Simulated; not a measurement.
# CePt3, PBE +U: a self-consistent calculation at fixed positions

Program: an electronic-structure code (development build), plane waves with its own PAW datasets. The cell is strained, with displaced atoms. It was generated, and needn't be a real material.

## Input

Lengths are in Å, energies in eV and positions fractional. Keys for the starting density, mixing and convergence are left out.

```yaml
crystal:
  lattice:
    - [4.377058, 0.019323, 0.038784]
    - [0.019323, 4.132609, -0.078926]
    - [0.038784, -0.078926, 4.349496]
  atoms:
    - { symbol: Ce, position: [0.986492, 0.007066, 0.995657], spin: -0.1 }
    - { symbol: Pt, position: [0.00424, 0.520533, 0.500929] }
    - { symbol: Pt, position: [0.513137, 0.000277, 0.498795] }
    - { symbol: Pt, position: [0.506767, 0.483476, 0.975611] }
kpoints:
  mp_grid: { grid: [4, 4, 4], shift: [0.5, 0.5, 0.5] }
magnetization:
  spin_polarized: true
scf:
  occupations: { method: gaussian, width: 0.2718 }
  lower_state_search: "off"
hamiltonian:
  pseudopotentials: { kind: paw }
  xc: pbe
  hubbard:
    projectors: all-electron-ortho-atomic
    sites: [{ species: Ce, l: f, u_eff: 2.76 }]
basis:
  ecutwfc: 420
```

## Result

- Free energy: -44147.2471 eV per cell, -11036.8118 eV per atom (its zero depends on the PAW datasets)
- Valence electrons: 66
- Spin: collinear
- Total spin moment of the cell: about -0.7 μB

Electrons near each atom are the smooth valence density's integral over a sphere (radii in Å: Ce 1.40, Pt 1.40). The spheres may overlap, only waves up to 11 Å⁻¹ are summed, and the values aren't ionic charges. The spin moments are the program's own, from other spheres that don't overlap.

| Atom | Electrons | Spin moment, μB |
|---|---|---|
| Ce 1 | 9.42 | -0.75 |
| Pt 2 | 16.87 | 0.03 |
| Pt 3 | 16.86 | 0.03 |
| Pt 4 | 16.88 | 0.03 |

Eigenvalues of the Hubbard occupation matrices (spin up; spin down):

- Ce 1 4f: 0.01 0.02 0.02 0.02 0.02 0.03 0.03; 0.02 0.02 0.02 0.02 0.03 0.03 0.77

Long-wave Fourier components of the smooth valence density, as its integral over the cell times exp(-iG·r), in electrons:

| h k l | d, Å | Re | Im |
|---|---|---|---|
| 1 0 0 | 4.376 | -6.68 | 2.03 |
| 0 0 1 | 4.347 | -6.87 | 2.31 |
| 0 1 0 | 4.130 | -6.50 | 0.00 |
| 1 0 1 | 3.112 | -6.39 | -1.16 |
| 1 0 -1 | 3.057 | -6.21 | 1.65 |
| 0 1 -1 | 3.052 | -6.42 | -1.07 |
| 1 1 0 | 3.018 | -6.17 | 3.49 |
| 1 -1 0 | 2.990 | -6.36 | -1.23 |
| 0 1 1 | 2.940 | -6.01 | -4.29 |
| 1 -1 1 | 2.510 | 29.8 | 0.74 |
| 1 1 -1 | 2.497 | 29.5 | -2.91 |
| 1 1 1 | 2.462 | 28.8 | -0.02 |
| 1 -1 -1 | 2.419 | 27.9 | -2.06 |
| 2 0 0 | 2.188 | 24.1 | -1.89 |

This state isn't known to be the ground state. An open f shell has many self-consistent states, and a run often ends in a higher one.
